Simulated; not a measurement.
# F6K2Ru, PBE +U: a self-consistent calculation at fixed positions

Program: an electronic-structure code (development build), plane waves with its own PAW datasets. The cell is a known structure type with other elements put in, at an estimated volume. It was generated, and needn't be a real material.

## Input

Lengths are in Å, energies in eV and positions fractional. Keys for the starting density, mixing and convergence are left out.

```yaml
crystal:
  lattice:
    - [-3.05041196, 3.05041196, 4.31099919]
    - [3.05041196, -3.05041196, 4.31099919]
    - [3.05041196, 3.05041196, -4.31099919]
  atoms:
    - { symbol: F, position: [0.199, 0.199, 0.0] }
    - { symbol: F, position: [0.801, 0.801, 0.0] }
    - { symbol: F, position: [0.197, 0.197, 0.394] }
    - { symbol: F, position: [0.197, 0.803, 0.0] }
    - { symbol: F, position: [0.803, 0.803, 0.606] }
    - { symbol: F, position: [0.803, 0.197, 0.0] }
    - { symbol: K, position: [0.75, 0.25, 0.5] }
    - { symbol: K, position: [0.25, 0.75, 0.5] }
    - { symbol: Ru, position: [0.0, 0.0, 0.0] }
kpoints:
  mp_grid: { grid: [4, 4, 4], shift: [0.0, 0.0, 0.0] }
magnetization:
  spin_polarized: true
scf:
  occupations: { method: fermi_dirac, width: 0.129 }
hamiltonian:
  pseudopotentials: { kind: paw }
  xc: pbe
  hubbard:
    projectors: all-electron-ortho-atomic
    sites: [{ species: Ru, l: d, u_eff: 2.16 }]
basis:
  ecutwfc: 420
```

## Result

- Free energy: -13801.2476 eV per cell, -1533.4720 eV per atom (its zero depends on the PAW datasets)
- Energy extrapolated to zero smearing: -13801.2330 eV per cell
- Valence electrons: 76
- k-points at the start of the run: 36 (the crystal's symmetry wasn't imposed)
- Spin: collinear
- Total spin moment of the cell: about 2.0 μB

Electrons near each atom are the smooth valence density's integral over a sphere (radii in Å: F 0.96, K 1.40, Ru 1.40). The spheres may overlap, only waves up to 11 Å⁻¹ are summed, and the values aren't ionic charges. The spin moments are the program's own, from other spheres that don't overlap.

| Atom | Electrons | Spin moment, μB |
|---|---|---|
| F 1 | 6.90 | 0.04 |
| F 2 | 6.90 | 0.04 |
| F 3 | 6.91 | 0.07 |
| F 4 | 6.91 | 0.07 |
| F 5 | 6.91 | 0.07 |
| F 6 | 6.91 | 0.07 |
| K 7 | 7.78 | 0.00 |
| K 8 | 7.78 | 0.00 |
| Ru 9 | 19.43 | 0.94 |

Eigenvalues of the Hubbard occupation matrices (spin up; spin down):

- Ru 9 4d: 0.38 0.38 0.97 0.97 0.97; 0.29 0.29 0.36 0.36 0.96

Long-wave Fourier components of the smooth valence density, as the integral over the cell of the density times exp(-iG·r), in electrons:

| h k l | d, Å | Re | Im |
|---|---|---|---|
| 0 1 0 | 4.980 | 25.3 | 0.00 |
| 0 1 -1 | 4.980 | 25.3 | 0.00 |
| 1 0 0 | 4.980 | 25.3 | 0.00 |
| 1 0 -1 | 4.980 | 25.3 | 0.00 |
| 0 0 1 | 4.314 | 14.4 | 0.00 |
| 1 -1 0 | 4.314 | 14.4 | 0.00 |
| 1 1 -1 | 4.311 | 14.1 | 0.00 |
| 1 -1 1 | 3.050 | 13.4 | 0.00 |
| 1 -1 -1 | 3.050 | 13.6 | 0.00 |
| 0 2 -1 | 3.049 | 13.3 | 0.00 |
| 1 1 0 | 3.049 | 13.3 | 0.00 |
| 1 1 -2 | 3.049 | 13.3 | 0.00 |
| 2 0 -1 | 3.049 | 13.3 | 0.00 |
| 0 1 1 | 2.601 | 6.32 | 0.00 |

This state isn't known to be the ground state.
